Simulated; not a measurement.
# Pt2Co2F12, PBE +U: a self-consistent calculation at fixed positions

Program: an electronic-structure code (development build), plane waves with its own PAW datasets. The cell matches entry 1536613 of the Crystallography Open Database, at 1.010 times its volume per atom.

## Input

Lengths are in Å, energies in eV and positions fractional. Keys for the starting density, mixing and convergence are left out.

```yaml
crystal:
  lattice:
    - [2.50840037, 1.44822997, 4.61879788]
    - [-5.01680075, 2.89645995, 9.23759576]
    - [0.0, -2.89644991, 4.61879788]
  atoms:
    - { symbol: Pt, position: [0.0, 0.0, 0.0] }
    - { symbol: Pt, position: [0.0, 0.5, 0.0] }
    - { symbol: Co, position: [0.5, 0.25, 0.5] }
    - { symbol: Co, position: [0.5, 0.75, 0.5] }
    - { symbol: F, position: [0.236, 0.32, 0.875] }
    - { symbol: F, position: [0.236, 0.82, 0.875] }
    - { symbol: F, position: [0.875, 0.118, 0.64] }
    - { symbol: F, position: [0.875, 0.618, 0.64] }
    - { symbol: F, position: [0.64, 0.4375, 0.236] }
    - { symbol: F, position: [0.64, 0.9375, 0.236] }
    - { symbol: F, position: [0.764, 0.18, 0.125] }
    - { symbol: F, position: [0.764, 0.68, 0.125] }
    - { symbol: F, position: [0.125, 0.382, 0.36] }
    - { symbol: F, position: [0.125, 0.882, 0.36] }
    - { symbol: F, position: [0.36, 0.0625, 0.764] }
    - { symbol: F, position: [0.36, 0.5625, 0.764] }
kpoints:
  mp_grid: { grid: [4, 2, 4], shift: [0.5, 0.5, 0.5] }
magnetization:
  spin_polarized: true
scf:
  occupations: { method: fermi_dirac }
hamiltonian:
  pseudopotentials: { kind: paw }
  xc: pbe
  hubbard:
    projectors: all-electron-ortho-atomic
    sites: [{ species: Co, l: d, u_eff: 2.44 }]
basis:
  ecutwfc: 420
```

## Result

- Free energy: -44987.8410 eV per cell, -2811.7401 eV per atom (its zero depends on the PAW datasets)
- Energy extrapolated to zero smearing: -44987.8410 eV per cell
- Valence electrons: 154
- k-points at the start of the run: 16
- Spin: collinear
- Total spin moment of the cell: about 6.0 μB

Electrons near each atom are the smooth valence density's integral over a sphere (radii in Å: Pt 1.40, Co 1.39, F 0.96). The spheres may overlap, only waves up to 11 Å⁻¹ are summed, and the values aren't ionic charges. The spin moments are the program's own, from other spheres that don't overlap.

| Atom | Electrons | Spin moment, μB |
|---|---|---|
| Pt 1 | 18.00 | 0.04 |
| Pt 2 | 18.00 | 0.04 |
| Co 3 | 16.58 | 2.56 |
| Co 4 | 16.58 | 2.56 |
| F 5 | 6.77 | 0.03 |
| F 6 | 6.77 | 0.03 |
| F 7 | 6.77 | 0.03 |
| F 8 | 6.77 | 0.03 |
| F 9 | 6.77 | 0.03 |
| F 10 | 6.77 | 0.03 |
| F 11 | 6.77 | 0.03 |
| F 12 | 6.77 | 0.03 |
| F 13 | 6.77 | 0.03 |
| F 14 | 6.77 | 0.03 |
| F 15 | 6.77 | 0.03 |
| F 16 | 6.77 | 0.03 |

Long-wave Fourier components of the smooth valence density, as its integral over the cell times exp(-iG·r), in electrons:

| h k l | d, Å | Re | Im |
|---|---|---|---|
| 1 2 1 | 4.619 | -0.57 | 0.00 |
| 0 0 1 | 4.146 | 2.30 | 0.00 |
| 0 2 0 | 4.146 | 2.30 | 0.00 |
| 1 0 0 | 4.146 | 2.30 | 0.00 |
| 1 2 0 | 3.681 | 62.8 | 0.00 |
| 1 0 1 | 3.681 | 62.8 | 0.00 |
| 0 2 1 | 3.681 | 62.8 | 0.00 |
| 1 4 1 | 2.708 | 32.9 | 0.00 |
| 2 2 1 | 2.708 | 32.9 | 0.00 |
| 1 2 2 | 2.708 | 32.9 | 0.00 |
| 0 2 -1 | 2.508 | 13.5 | 0.00 |
| 1 0 -1 | 2.508 | 13.5 | 0.00 |
| 1 -2 0 | 2.508 | 13.5 | 0.00 |
| 2 4 1 | 2.336 | -8.14 | 0.00 |

This state isn't known to be the ground state.
